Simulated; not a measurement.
# F6CrCs2, PBE: a self-consistent calculation at fixed positions

Program: an electronic-structure code (development build), plane waves with its own PAW datasets. The cell is strained, with displaced atoms. It was generated, and needn't be a real material.

## Input

Lengths are in Å, energies in eV and positions fractional. Keys for the starting density, mixing and convergence are left out.

```yaml
crystal:
  lattice:
    - [0.327398, 4.58279, 4.411933]
    - [4.695554, 0.095257, 4.644074]
    - [4.719118, 4.838496, 0.071692]
  atoms:
    - { symbol: F, position: [0.793575, 0.186243, 0.206042] }
    - { symbol: F, position: [0.188341, 0.796137, 0.215044] }
    - { symbol: F, position: [0.191597, 0.806091, 0.806948] }
    - { symbol: F, position: [0.805028, 0.188824, 0.813942] }
    - { symbol: F, position: [0.202486, 0.188197, 0.805488] }
    - { symbol: F, position: [0.812804, 0.816315, 0.187269] }
    - { symbol: Cr, position: [0.982773, 0.989814, 0.014761] }
    - { symbol: Cs, position: [0.236661, 0.264013, 0.238183] }
    - { symbol: Cs, position: [0.749266, 0.752544, 0.745967] }
kpoints:
  mp_grid: { grid: [4, 4, 4], shift: [0.5, 0.0, 0.5] }
magnetization:
  spin_polarized: false
scf:
  occupations: { method: fermi_dirac }
  lower_state_search: "off"
hamiltonian:
  pseudopotentials: { kind: paw }
  xc: pbe
basis:
  ecutwfc: 420
```

## Result

- Free energy: -19575.4490 eV per cell, -2175.0499 eV per atom (its zero depends on the PAW datasets)
- Energy extrapolated to zero smearing: -19575.2660 eV per cell
- Valence electrons: 74
- k-points at the start of the run: 32
- Spin: not polarised

Electrons near each atom are the smooth valence density's integral over a sphere (radii in Å: F 0.96, Cr 1.40, Cs 1.40). The spheres may overlap, only waves up to 11 Å⁻¹ are summed, and the values aren't ionic charges.

| Atom | Electrons |
|---|---|
| F 1 | 6.74 |
| F 2 | 6.70 |
| F 3 | 6.74 |
| F 4 | 6.74 |
| F 5 | 6.71 |
| F 6 | 6.92 |
| Cr 7 | 16.81 |
| Cs 8 | 6.69 |
| Cs 9 | 6.69 |

Long-wave Fourier components of the smooth valence density, as its integral over the cell times exp(-iG·r), in electrons:

| h k l | d, Å | Re | Im |
|---|---|---|---|
| 1 1 1 | 5.457 | 25.5 | 0.59 |
| 0 0 1 | 5.335 | 24.9 | -1.39 |
| 0 1 0 | 5.313 | 25.6 | 0.94 |
| 1 0 0 | 4.957 | 25.0 | 1.15 |
| 1 0 1 | 4.650 | 16.0 | -0.40 |
| 0 1 1 | 4.526 | 16.2 | -0.57 |
| 1 1 0 | 4.482 | 16.6 | 4.29 |
| 1 1 2 | 3.378 | 10.6 | 1.51 |
| 1 2 1 | 3.301 | 11.7 | 1.54 |
| 0 1 -1 | 3.292 | 10.8 | 0.53 |
| 2 1 1 | 3.166 | 10.1 | 3.93 |
| 1 -1 0 | 3.124 | 9.79 | 0.68 |
| 1 0 -1 | 3.080 | 9.24 | 2.86 |
| 1 0 2 | 2.862 | 6.95 | 0.62 |

This state isn't known to be the ground state.
